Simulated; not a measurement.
# Tl3Y3Mg3, PBE: a self-consistent calculation at fixed positions

Program: an electronic-structure code (development build), plane waves with its own PAW datasets. The cell is strained, with displaced atoms. It was generated, and needn't be a real material.

## Input

Lengths are in Å, energies in eV and positions fractional. Keys for the starting density, mixing and convergence are left out.

```yaml
crystal:
  lattice:
    - [3.774385, 6.616283, 0.041924]
    - [-3.686016, 6.565262, 0.062835]
    - [-0.012813, 0.037059, 4.551362]
  atoms:
    - { symbol: Tl, position: [0.369192, 0.350936, 0.541232] }
    - { symbol: Tl, position: [0.700045, 0.684521, 0.518305] }
    - { symbol: "Y", position: [0.578862, 0.463179, 0.004838] }
    - { symbol: "Y", position: [0.459367, 0.02499, 0.997476] }
    - { symbol: "Y", position: [0.013806, 0.539462, 0.029576] }
    - { symbol: Tl, position: [0.003401, 0.01734, 0.98518] }
    - { symbol: Mg, position: [0.256535, 0.751671, 0.442164] }
    - { symbol: Mg, position: [0.735419, 0.991787, 0.478735] }
    - { symbol: Mg, position: [0.981313, 0.295381, 0.456269] }
kpoints:
  mp_grid: { grid: [3, 3, 4], shift: [0.0, 0.0, 0.0] }
magnetization:
  spin_polarized: false
scf:
  occupations: { method: fermi_dirac }
  lower_state_search: "off"
hamiltonian:
  pseudopotentials: { kind: paw }
  xc: pbe
basis:
  ecutwfc: 420
```

## Result

- Free energy: -51651.0274 eV per cell, -5739.0030 eV per atom (its zero depends on the PAW datasets)
- Energy extrapolated to zero smearing: -51650.9852 eV per cell
- Valence electrons: 102
- k-points at the start of the run: 19
- Spin: not polarised

Electrons near each atom are the smooth valence density's integral over a sphere (radii in Å: Tl 1.40, Y 1.40, Mg 1.40). The spheres may overlap, only waves up to 11 Å⁻¹ are summed, and the values aren't ionic charges.

| Atom | Electrons |
|---|---|
| Tl 1 | 11.58 |
| Tl 2 | 11.66 |
| Y 3 | 8.84 |
| Y 4 | 8.85 |
| Y 5 | 8.89 |
| Tl 6 | 11.40 |
| Mg 7 | 8.97 |
| Mg 8 | 9.17 |
| Mg 9 | 9.08 |

Long-wave Fourier components of the smooth valence density, as the integral over the cell of the density times exp(-iG·r), in electrons:

| h k l | d, Å | Re | Im |
|---|---|---|---|
| 1 1 0 | 6.590 | -2.05 | 1.43 |
| 1 0 0 | 6.530 | 0.14 | 4.50 |
| 0 1 0 | 6.454 | -2.09 | -0.42 |
| 0 0 1 | 4.551 | -10.8 | -3.36 |
| 2 1 0 | 3.808 | 10.0 | -18.3 |
| 1 1 1 | 3.773 | 2.96 | -5.48 |
| 1 2 0 | 3.763 | 8.29 | 6.51 |
| 0 1 1 | 3.742 | 6.92 | -3.35 |
| 1 0 1 | 3.739 | 3.87 | -6.60 |
| 1 -1 0 | 3.730 | 6.83 | 6.15 |
| 1 0 -1 | 3.728 | 5.41 | 1.46 |
| 1 1 -1 | 3.717 | 7.39 | -1.92 |
| 0 1 -1 | 3.697 | 2.85 | -3.56 |
| 2 2 0 | 3.295 | 9.63 | -2.92 |

This state isn't known to be the ground state.
